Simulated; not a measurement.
# CaO, BLYP: a self-consistent calculation at fixed positions

Program: an electronic-structure code (development build), plane waves with its own PAW datasets. The cell matches entry 9006736 of the Crystallography Open Database, at 0.994 times its volume per atom.

## Input

Lengths are in Å, energies in eV and positions fractional. Keys for the starting density, mixing and convergence are left out.

```yaml
crystal:
  lattice:
    - [0.0, 2.4613231, 2.4613231]
    - [2.4613231, 0.0, 2.4613231]
    - [2.4613231, 2.4613231, 0.0]
  atoms:
    - { symbol: Ca, position: [0.0, 0.0, 0.0] }
    - { symbol: O, position: [0.5, 0.5, 0.5] }
kpoints:
  mp_grid: { grid: [6, 6, 6], shift: [0.0, 0.0, 0.0] }
magnetization:
  spin_polarized: false
scf:
  occupations: { method: fermi_dirac, width: 0.0992 }
  lower_state_search: "off"
hamiltonian:
  pseudopotentials: { kind: paw }
  xc: blyp
basis:
  ecutwfc: 420
```

## Result

- Free energy: -2395.7722 eV per cell, -1197.8861 eV per atom (its zero depends on the PAW datasets)
- Energy extrapolated to zero smearing: -2395.7722 eV per cell
- Valence electrons: 16
- k-points at the start of the run: 16
- Spin: not polarised

Electrons near each atom are the smooth valence density's integral over a sphere (radii in Å: Ca 1.40, O 0.95). The spheres may overlap, only waves up to 11 Å⁻¹ are summed, and the values aren't ionic charges.

| Atom | Electrons |
|---|---|
| Ca 1 | 8.57 |
| O 2 | 5.65 |

Long-wave Fourier components of the smooth valence density, as its integral over the cell times exp(-iG·r), in electrons:

| h k l | d, Å | Re | Im |
|---|---|---|---|
| 0 0 1 | 2.842 | 0.97 | 0.00 |
| 0 1 0 | 2.842 | 0.97 | 0.00 |
| 1 0 0 | 2.842 | 0.97 | 0.00 |
| 1 1 1 | 2.842 | 0.97 | 0.00 |
| 0 1 1 | 2.461 | 8.64 | 0.00 |
| 1 0 1 | 2.461 | 8.64 | 0.00 |
| 1 1 0 | 2.461 | 8.64 | 0.00 |
| 0 1 -1 | 1.740 | 5.18 | 0.00 |
| 1 0 -1 | 1.740 | 5.18 | 0.00 |
| 1 1 2 | 1.740 | 5.18 | 0.00 |
| 1 2 1 | 1.740 | 5.18 | 0.00 |
| 1 -1 0 | 1.740 | 5.18 | 0.00 |
| 2 1 1 | 1.740 | 5.18 | 0.00 |
| 0 1 2 | 1.484 | 0.25 | 0.00 |

This state isn't known to be the ground state.
